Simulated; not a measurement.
# VBe17O18, PBE +U: a self-consistent calculation at fixed positions

Program: an electronic-structure code (development build), plane waves with its own PAW datasets. The cell is a crystal's, with a point defect. It was generated, and needn't be a real material.

## Input

Lengths are in Å, energies in eV and positions fractional. Keys for the starting density, mixing and convergence are left out.

```yaml
crystal:
  lattice:
    - [8.11253032, 0.0, 0.0]
    - [-4.05626516, 7.02565735, 0.0]
    - [0.0, 0.0, 4.36724549]
  atoms:
    - { symbol: V, position: [0.111111111, 0.888888889, 0.0], spin: 2.0 }
    - { symbol: Be, position: [0.111111111, 0.222222222, 0.0] }
    - { symbol: Be, position: [0.111111111, 0.555555556, 0.0] }
    - { symbol: Be, position: [0.444444444, 0.888888889, 0.0] }
    - { symbol: Be, position: [0.444444444, 0.222222222, 0.0] }
    - { symbol: Be, position: [0.444444444, 0.555555556, 0.0] }
    - { symbol: Be, position: [0.777777778, 0.888888889, 0.0] }
    - { symbol: Be, position: [0.777777778, 0.222222222, 0.0] }
    - { symbol: Be, position: [0.777777778, 0.555555556, 0.0] }
    - { symbol: Be, position: [0.222222222, 0.777777778, 0.5] }
    - { symbol: Be, position: [0.222222222, 0.111111111, 0.5] }
    - { symbol: Be, position: [0.222222222, 0.444444444, 0.5] }
    - { symbol: Be, position: [0.555555556, 0.777777778, 0.5] }
    - { symbol: Be, position: [0.555555556, 0.111111111, 0.5] }
    - { symbol: Be, position: [0.555555556, 0.444444444, 0.5] }
    - { symbol: Be, position: [0.888888889, 0.777777778, 0.5] }
    - { symbol: Be, position: [0.888888889, 0.111111111, 0.5] }
    - { symbol: Be, position: [0.888888889, 0.444444444, 0.5] }
    - { symbol: O, position: [0.111111111, 0.888888889, 0.40440202] }
    - { symbol: O, position: [0.111111111, 0.222222222, 0.379] }
    - { symbol: O, position: [0.111111111, 0.555555556, 0.379] }
    - { symbol: O, position: [0.444444444, 0.888888889, 0.379] }
    - { symbol: O, position: [0.444444444, 0.222222222, 0.379] }
    - { symbol: O, position: [0.444444444, 0.555555556, 0.379] }
    - { symbol: O, position: [0.777777778, 0.888888889, 0.379] }
    - { symbol: O, position: [0.777777778, 0.222222222, 0.379] }
    - { symbol: O, position: [0.777777778, 0.555555556, 0.379] }
    - { symbol: O, position: [0.229700593, 0.770299407, 0.870856055] }
    - { symbol: O, position: [0.229700593, 0.126067852, 0.870856055] }
    - { symbol: O, position: [0.222222222, 0.444444444, 0.879] }
    - { symbol: O, position: [0.555555556, 0.777777778, 0.879] }
    - { symbol: O, position: [0.555555556, 0.111111111, 0.879] }
    - { symbol: O, position: [0.555555556, 0.444444444, 0.879] }
    - { symbol: O, position: [0.873932148, 0.770299407, 0.870856055] }
    - { symbol: O, position: [0.888888889, 0.111111111, 0.879] }
    - { symbol: O, position: [0.888888889, 0.444444444, 0.879] }
kpoints:
  mp_grid: { grid: [3, 3, 4], shift: [0.0, 0.0, 0.5] }
magnetization:
  spin_polarized: true
scf:
  occupations: { method: fermi_dirac }
hamiltonian:
  pseudopotentials: { kind: paw }
  xc: pbe
  hubbard:
    projectors: all-electron-ortho-atomic
    sites: [{ species: V, l: d, u_eff: 6.09 }]
basis:
  ecutwfc: 420
total_charge: 1
```

## Result

- Free energy: -14757.9466 eV per cell, -409.9430 eV per atom (its zero depends on the PAW datasets)
- Energy extrapolated to zero smearing: -14757.9466 eV per cell
- Valence electrons: 154
- k-points at the start of the run: 8
- Spin: collinear
- Total spin moment of the cell: about 2.0 μB

Electrons near each atom are the smooth valence density's integral over a sphere (radii in Å: V 1.40, Be 1.31, O 0.95). The spheres may overlap, only waves up to 11 Å⁻¹ are summed, and the values aren't ionic charges. The spin moments are the program's own, from other spheres that don't overlap.

| Atom | Electrons | Spin moment, μB |
|---|---|---|
| V 1 | 14.44 | 1.36 |
| Be 2 | 4.52 | 0.00 |
| Be 3 | 4.52 | 0.00 |
| Be 4 | 4.52 | 0.00 |
| Be 5 | 4.52 | 0.00 |
| Be 6 | 4.39 | 0.00 |
| Be 7 | 4.52 | 0.00 |
| Be 8 | 4.36 | 0.00 |
| Be 9 | 4.52 | 0.00 |
| Be 10 | 4.64 | 0.00 |
| Be 11 | 4.64 | 0.00 |
| Be 12 | 4.37 | 0.00 |
| Be 13 | 4.37 | 0.00 |
| Be 14 | 4.39 | 0.00 |
| Be 15 | 4.37 | 0.00 |
| Be 16 | 4.64 | 0.00 |
| Be 17 | 4.39 | 0.00 |
| Be 18 | 4.39 | 0.00 |
| O 19 | 6.04 | 0.01 |
| O 20 | 5.92 | 0.00 |
| O 21 | 5.92 | 0.00 |
| O 22 | 5.92 | 0.00 |
| O 23 | 5.92 | 0.00 |
| O 24 | 5.93 | 0.00 |
| O 25 | 5.92 | 0.00 |
| O 26 | 5.93 | 0.00 |
| O 27 | 5.92 | 0.00 |
| O 28 | 6.03 | 0.00 |
| O 29 | 6.03 | 0.00 |
| O 30 | 5.93 | 0.00 |
| O 31 | 5.93 | 0.00 |
| O 32 | 5.92 | 0.00 |
| O 33 | 5.93 | 0.00 |
| O 34 | 6.03 | 0.00 |
| O 35 | 5.92 | 0.00 |
| O 36 | 5.92 | 0.00 |

Eigenvalues of the Hubbard occupation matrices (spin up; spin down):

- V 1 3d: 0.21 0.23 0.23 0.99 0.99; 0.08 0.08 0.18 0.19 0.19

Long-wave Fourier components of the smooth valence density, as its integral over the cell times exp(-iG·r), in electrons:

| h k l | d, Å | Re | Im |
|---|---|---|---|
| 1 0 0 | 7.026 | 6.70 | -6.09 |
| 1 -1 0 | 7.026 | 1.92 | -8.85 |
| 0 1 0 | 7.026 | 6.70 | 6.09 |
| 0 0 1 | 4.367 | 7.93 | 1.22 |
| 1 1 0 | 4.056 | 7.60 | 0.00 |
| 1 -2 0 | 4.056 | -3.80 | -6.58 |
| 2 -1 0 | 4.056 | -3.80 | -6.58 |
| 0 1 1 | 3.709 | 4.96 | 4.85 |
| 0 1 -1 | 3.709 | 5.85 | 4.63 |
| 1 0 1 | 3.709 | 5.85 | -4.63 |
| 1 0 -1 | 3.709 | 4.96 | -4.85 |
| 1 -1 1 | 3.709 | 1.72 | -6.72 |
| 1 -1 -1 | 3.709 | 1.08 | -7.38 |
| 2 0 0 | 3.513 | 0.30 | -7.24 |

This state isn't known to be the ground state.
